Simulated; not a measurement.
# F6CoSn, r2SCAN +U: a self-consistent calculation at fixed positions

Program: an electronic-structure code (development build), plane waves with its own PAW datasets. The cell is a slab in vacuum. It was generated, and needn't be a real material.

## Input

Lengths are in Å, energies in eV and positions fractional. Keys for the starting density, mixing and convergence are left out.

```yaml
crystal:
  lattice:
    - [5.378097, 0.0, 0.0]
    - [-2.698482, 4.898299, 0.0]
    - [0.0, 0.0, 16.267133]
  atoms:
    - { symbol: F, position: [0.836833, 0.212874, 0.029898] }
    - { symbol: F, position: [0.679365, 0.048746, 0.195692] }
    - { symbol: F, position: [0.198751, 0.111964, 0.145185] }
    - { symbol: F, position: [0.290692, 0.714524, 0.062186] }
    - { symbol: F, position: [0.824119, 0.550101, 0.188544] }
    - { symbol: F, position: [0.28594, 0.45771, 0.232812] }
    - { symbol: Co, position: [0.570394, 0.460984, 0.057077] }
    - { symbol: Sn, position: [0.252197, 0.842413, 0.179007] }
  symmetry: { detect: false, time_reversal: true }
kpoints:
  mp_grid: { grid: [4, 4, 1], shift: [0.5, 0.0, 0.0] }
magnetization:
  spin_polarized: true
scf:
  occupations: { method: methfessel_paxton, width: 0.2272 }
  lower_state_search: "off"
hamiltonian:
  pseudopotentials: { kind: paw }
  xc: r2scan
  hubbard:
    projectors: all-electron-ortho-atomic
    sites: [{ species: Co, l: d, u: 6.58, j: 0.73 }]
basis:
  ecutwfc: 500
```

## Result

- Free energy: -16022.3743 eV per cell, -2002.7968 eV per atom (its zero depends on the PAW datasets)
- Energy extrapolated to zero smearing: -16022.3743 eV per cell
- Valence electrons: 73
- k-points at the start of the run: 8
- Spin: collinear
- Total spin moment of the cell: about 3.0 μB

Electrons near each atom are the smooth valence density's integral over a sphere (radii in Å: F 0.96, Co 1.39, Sn 1.40). The spheres may overlap, only waves up to 11 Å⁻¹ are summed, and the values aren't ionic charges. The spin moments are the program's own, from other spheres that don't overlap.

| Atom | Electrons | Spin moment, μB |
|---|---|---|
| F 1 | 6.58 | -0.06 |
| F 2 | 6.65 | 0.00 |
| F 3 | 6.82 | 0.00 |
| F 4 | 6.68 | 0.00 |
| F 5 | 6.65 | 0.01 |
| F 6 | 6.59 | 0.00 |
| Co 7 | 15.13 | 2.87 |
| Sn 8 | 12.62 | 0.00 |

Eigenvalues of the Hubbard occupation matrices (spin up; spin down):

- Co 7 3d: 1.00 1.00 1.00 1.00 1.00; 0.01 0.01 0.03 1.00 1.00

Long-wave Fourier components of the smooth valence density, as the integral over the cell of the density times exp(-iG·r), in electrons:

| h k l | d, Å | Re | Im |
|---|---|---|---|
| 0 0 1 | 16.267 | 44.6 | -47.5 |
| 0 0 2 | 8.134 | -3.33 | -44.6 |
| 0 0 3 | 5.422 | -15.4 | -10.3 |
| 0 1 0 | 4.898 | -9.48 | -0.67 |
| 1 -1 0 | 4.718 | -5.23 | -6.00 |
| 1 0 0 | 4.711 | -10.5 | -5.61 |
| 0 1 1 | 4.690 | -5.29 | -0.22 |
| 0 1 -1 | 4.690 | -11.0 | -4.94 |
| 1 -1 1 | 4.532 | -6.09 | -1.03 |
| 1 -1 -1 | 4.532 | 2.61 | -10.3 |
| 1 0 1 | 4.525 | -17.4 | 5.15 |
| 1 0 -1 | 4.525 | -0.32 | -3.73 |
| 0 1 2 | 4.196 | -6.36 | -4.31 |
| 0 1 -2 | 4.196 | -10.8 | -8.56 |

This state isn't known to be the ground state.
